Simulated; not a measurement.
# Na4Li2Cl10, r2SCAN: a self-consistent calculation at fixed positions

Program: an electronic-structure code (development build), plane waves with its own PAW datasets. The cell is a known structure type with other elements put in, at an estimated volume, with no exact symmetry. It was generated, and needn't be a real material.

## Input

Lengths are in Å, energies in eV and positions fractional. Keys for the starting density, mixing and convergence are left out.

```yaml
crystal:
  lattice:
    - [7.53515153, 0.15622323, 0.04659688]
    - [0.17037505, 6.529915, -0.1021218]
    - [-0.03732172, -0.15684044, 8.46826347]
  atoms:
    - { symbol: Na, position: [0.486471, 0.020853, 0.18578] }
    - { symbol: Na, position: [0.03103, 0.5077, 0.464889] }
    - { symbol: Na, position: [0.548135, 0.008678, 0.701493] }
    - { symbol: Na, position: [0.885719, 0.541793, 0.917741] }
    - { symbol: Li, position: [0.340111, 0.571219, 0.884061] }
    - { symbol: Li, position: [0.079809, 0.028023, 0.822591] }
    - { symbol: Cl, position: [0.537571, 0.50657, 0.463628] }
    - { symbol: Cl, position: [0.00728, 0.967743, 0.177696] }
    - { symbol: Cl, position: [0.159932, 0.717418, 0.71289] }
    - { symbol: Cl, position: [0.900681, 0.233579, 0.689957] }
    - { symbol: Cl, position: [0.682201, 0.74921, 0.445251] }
    - { symbol: Cl, position: [0.346568, 0.187731, 0.440554] }
    - { symbol: Cl, position: [0.166848, 0.665729, 0.161261] }
    - { symbol: Cl, position: [0.84954, 0.249821, 0.159134] }
    - { symbol: Cl, position: [0.331472, 0.25731, 0.926089] }
    - { symbol: Cl, position: [0.599997, 0.772299, 0.949124] }
kpoints:
  mp_grid: { grid: [3, 3, 2], shift: [0.0, 0.5, 0.5] }
magnetization:
  spin_polarized: false
scf:
  occupations: { method: cold, width: 0.048 }
  lower_state_search: "off"
hamiltonian:
  pseudopotentials: { kind: paw }
  xc: r2scan
basis:
  ecutwfc: 500
```

## Result

- Free energy: -17223.3961 eV per cell, -1076.4623 eV per atom (its zero depends on the PAW datasets)
- Energy extrapolated to zero smearing: -17223.3961 eV per cell
- Valence electrons: 112
- k-points at the start of the run: 9
- Spin: not polarised

Electrons near each atom are the smooth valence density's integral over a sphere (radii in Å: Na 1.40, Li 1.40, Cl 1.28). The spheres may overlap, only waves up to 11 Å⁻¹ are summed, and the values aren't ionic charges.

| Atom | Electrons |
|---|---|
| Na 1 | 8.22 |
| Na 2 | 8.16 |
| Na 3 | 8.18 |
| Na 4 | 8.23 |
| Li 5 | 3.13 |
| Li 6 | 2.84 |
| Cl 7 | 6.29 |
| Cl 8 | 6.22 |
| Cl 9 | 6.29 |
| Cl 10 | 6.25 |
| Cl 11 | 6.34 |
| Cl 12 | 6.20 |
| Cl 13 | 6.20 |
| Cl 14 | 6.23 |
| Cl 15 | 6.27 |
| Cl 16 | 6.27 |

Long-wave Fourier components of the smooth valence density, as its integral over the cell times exp(-iG·r), in electrons:

| h k l | d, Å | Re | Im |
|---|---|---|---|
| 0 0 1 | 8.465 | 2.58 | 1.56 |
| 1 0 0 | 7.529 | 0.16 | -0.10 |
| 0 1 0 | 6.522 | -0.51 | 2.27 |
| 1 0 1 | 5.634 | 2.80 | -0.32 |
| 1 0 -1 | 5.617 | 4.50 | -0.23 |
| 0 1 -1 | 5.254 | 6.62 | 5.79 |
| 0 1 1 | 5.083 | 5.14 | -1.15 |
| 1 1 0 | 5.048 | -19.3 | -0.20 |
| 1 -1 0 | 4.819 | -16.4 | 0.21 |
| 1 1 -1 | 4.383 | 1.26 | 0.69 |
| 1 1 1 | 4.289 | 4.59 | -4.86 |
| 1 -1 1 | 4.238 | -5.03 | -4.27 |
| 0 0 2 | 4.232 | 1.66 | 0.96 |
| 1 -1 -1 | 4.140 | 1.43 | 1.80 |

This state isn't known to be the ground state.
